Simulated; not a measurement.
# PbF6Cs2, B3LYP: a self-consistent calculation at fixed positions

Program: an electronic-structure code (development build), plane waves with its own PAW datasets. The cell is a known structure type with other elements put in, then strained and with its atoms displaced. It was generated, and needn't be a real material.

## Input

Lengths are in Å, energies in eV and positions fractional. Keys for the starting density, mixing and convergence are left out.

```yaml
crystal:
  lattice:
    - [3.25865, 5.437174, -0.105653]
    - [-3.041225, 5.311644, -0.081907]
    - [-0.018694, -0.08525, 5.027269]
  atoms:
    - { symbol: Pb, position: [0.986394, 0.996537, 0.995079] }
    - { symbol: F, position: [0.311777, 0.839584, 0.215428] }
    - { symbol: F, position: [0.826093, 0.321118, 0.209222] }
    - { symbol: F, position: [0.829916, 0.846679, 0.235285] }
    - { symbol: F, position: [0.153303, 0.158393, 0.78043] }
    - { symbol: F, position: [0.160235, 0.677962, 0.77196] }
    - { symbol: F, position: [0.684305, 0.1491, 0.791089] }
    - { symbol: Cs, position: [0.331086, 0.338542, 0.289818] }
    - { symbol: Cs, position: [0.665642, 0.669592, 0.69489] }
kpoints:
  mp_grid: { grid: [2, 2, 3], shift: [0, 0, 0] }
magnetization:
  spin_polarized: false
scf:
  occupations: { method: fermi_dirac }
hamiltonian:
  pseudopotentials: { kind: paw }
  xc: b3lyp
basis:
  ecutwfc: 420
```

## Result

The hybrid ran on the mesh above. Its free energy and density were then corrected to a 3×4×4 mesh, by adding the change that a BLYP run showed between the two meshes.

- Free energy: -28165.3427 eV per cell, -3129.4825 eV per atom (its zero depends on the PAW datasets)
- Valence electrons: 74
- k-points at the start of the run: 8
- Spin: not polarised

Electrons near each atom are the smooth valence density's integral over a sphere (radii in Å: Pb 1.40, F 0.96, Cs 1.40). The spheres may overlap, only waves up to 11 Å⁻¹ are summed, and the values aren't ionic charges.

| Atom | Electrons |
|---|---|
| Pb 1 | 12.39 |
| F 2 | 6.72 |
| F 3 | 6.74 |
| F 4 | 6.72 |
| F 5 | 6.72 |
| F 6 | 6.73 |
| F 7 | 6.77 |
| Cs 8 | 6.70 |
| Cs 9 | 6.70 |

Long-wave Fourier components of the smooth valence density, as its integral over the cell times exp(-iG·r), in electrons:

| h k l | d, Å | Re | Im |
|---|---|---|---|
| 1 0 0 | 5.528 | 13.1 | 1.42 |
| 1 1 0 | 5.369 | 13.8 | 1.68 |
| 0 1 0 | 5.339 | 13.6 | 0.53 |
| 0 0 1 | 5.025 | 14.5 | 0.13 |
| 1 0 -1 | 3.762 | 8.57 | -0.34 |
| 1 1 -1 | 3.733 | 13.8 | 0.68 |
| 0 1 -1 | 3.680 | 9.45 | -1.97 |
| 1 0 1 | 3.676 | 13.4 | 1.99 |
| 0 1 1 | 3.638 | 13.4 | -0.94 |
| 1 1 1 | 3.608 | 10.1 | 0.18 |
| 2 1 0 | 3.166 | 3.11 | 0.76 |
| 1 -1 0 | 3.148 | 3.16 | 1.30 |
| 1 2 0 | 3.059 | 2.74 | 0.88 |
| 2 0 0 | 2.764 | -13.2 | -0.03 |

This state isn't known to be the ground state.
